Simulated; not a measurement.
# Se4Cu2Co2, PBE with spin-orbit coupling: a self-consistent calculation at fixed positions

Program: an electronic-structure code (development build), plane waves with its own PAW datasets. The cell is a known structure type with other elements put in, at an estimated volume. It was generated, and needn't be a real material.

## Input

Lengths are in Å, energies in eV and positions fractional. Keys for the starting density, mixing and convergence are left out.

```yaml
crystal:
  lattice:
    - [0.0, 5.524762, 0.0]
    - [5.524762, 0.0, 0.0]
    - [2.762381, 2.762381, -5.371323]
  atoms:
    - { symbol: Se, position: [0.375, 0.385, 0.75] }
    - { symbol: Se, position: [0.615, 0.125, 0.25] }
    - { symbol: Se, position: [0.875, 0.865, 0.75] }
    - { symbol: Se, position: [0.135, 0.625, 0.25] }
    - { symbol: Cu, position: [0.0, 0.0, 0.0], spin: 1, spin_axis: [0.41591, 0.41591, -0.80872] }
    - { symbol: Cu, position: [0.75, 0.25, 0.5], spin: -1, spin_axis: [0.41591, 0.41591, -0.80872] }
    - { symbol: Co, position: [0.5, 0.5, 0.0], spin: 3, spin_axis: [0.41591, 0.41591, -0.80872] }
    - { symbol: Co, position: [0.25, 0.75, 0.5], spin: -3, spin_axis: [0.41591, 0.41591, -0.80872] }
kpoints:
  mp_grid: { grid: [4, 4, 4], shift: [0.0, 0.0, 0.5] }
magnetization:
  noncollinear: true
  spin_orbit: true
scf:
  occupations: { method: fermi_dirac, width: 0.0132 }
hamiltonian:
  pseudopotentials: { kind: paw_fr }
  xc: pbe
basis:
  ecutwfc: 420
```

## Result

- Free energy: -45381.9623 eV per cell, -5672.7453 eV per atom (its zero depends on the PAW datasets)
- Energy extrapolated to zero smearing: -45381.9594 eV per cell
- Valence electrons: 136
- k-points at the start of the run: 40
- Spin: spinor wavefunctions
- Total spin moment of the cell: about (0.1, -0.1, 0.0) μB

Electrons near each atom are the smooth valence density's integral over a sphere (radii in Å: Se 1.40, Cu 1.40, Co 1.39). The spheres may overlap, only waves up to 11 Å⁻¹ are summed, and the values aren't ionic charges. The spin moments are the program's own, under a smooth weight round each atom that overlaps its neighbours', so an atom can show some of a neighbour's spin and they needn't add up to the total.

| Atom | Electrons | Spin moment (x, y, z), μB |
|---|---|---|
| Se 1 | 15.16 | 0.00, 0.00, 0.00 |
| Se 2 | 15.16 | 0.00, 0.00, 0.00 |
| Se 3 | 15.16 | 0.00, 0.00, 0.00 |
| Se 4 | 15.16 | 0.00, 0.00, 0.00 |
| Cu 5 | 18.61 | -0.01, -0.01, 0.00 |
| Cu 6 | 18.61 | 0.01, 0.01, 0.00 |
| Co 7 | 16.65 | 1.20, 1.09, -0.01 |
| Co 8 | 16.65 | -1.09, -1.20, 0.01 |

Long-wave Fourier components of the smooth valence density, as its integral over the cell times exp(-iG·r), in electrons:

| h k l | d, Å | Re | Im |
|---|---|---|---|
| 0 1 0 | 4.913 | 0.83 | -0.83 |
| 0 1 1 | 4.913 | 0.83 | 0.83 |
| 1 0 0 | 4.913 | 0.83 | 0.83 |
| 1 0 1 | 4.913 | 0.83 | -0.83 |
| 1 1 0 | 3.159 | 55.4 | 44.8 |
| 1 1 2 | 3.159 | 55.4 | -44.8 |
| 1 -1 1 | 3.159 | 55.4 | 44.8 |
| 1 -1 -1 | 3.159 | 55.4 | -44.8 |
| 0 1 2 | 3.005 | 2.99 | -2.99 |
| 0 1 -1 | 3.005 | 2.99 | 2.99 |
| 1 0 2 | 3.005 | 2.99 | 2.99 |
| 1 0 -1 | 3.005 | 2.99 | -2.99 |
| 0 2 1 | 2.762 | 11.0 | 0.00 |
| 2 0 1 | 2.762 | 11.0 | 0.00 |

This state isn't known to be the ground state.
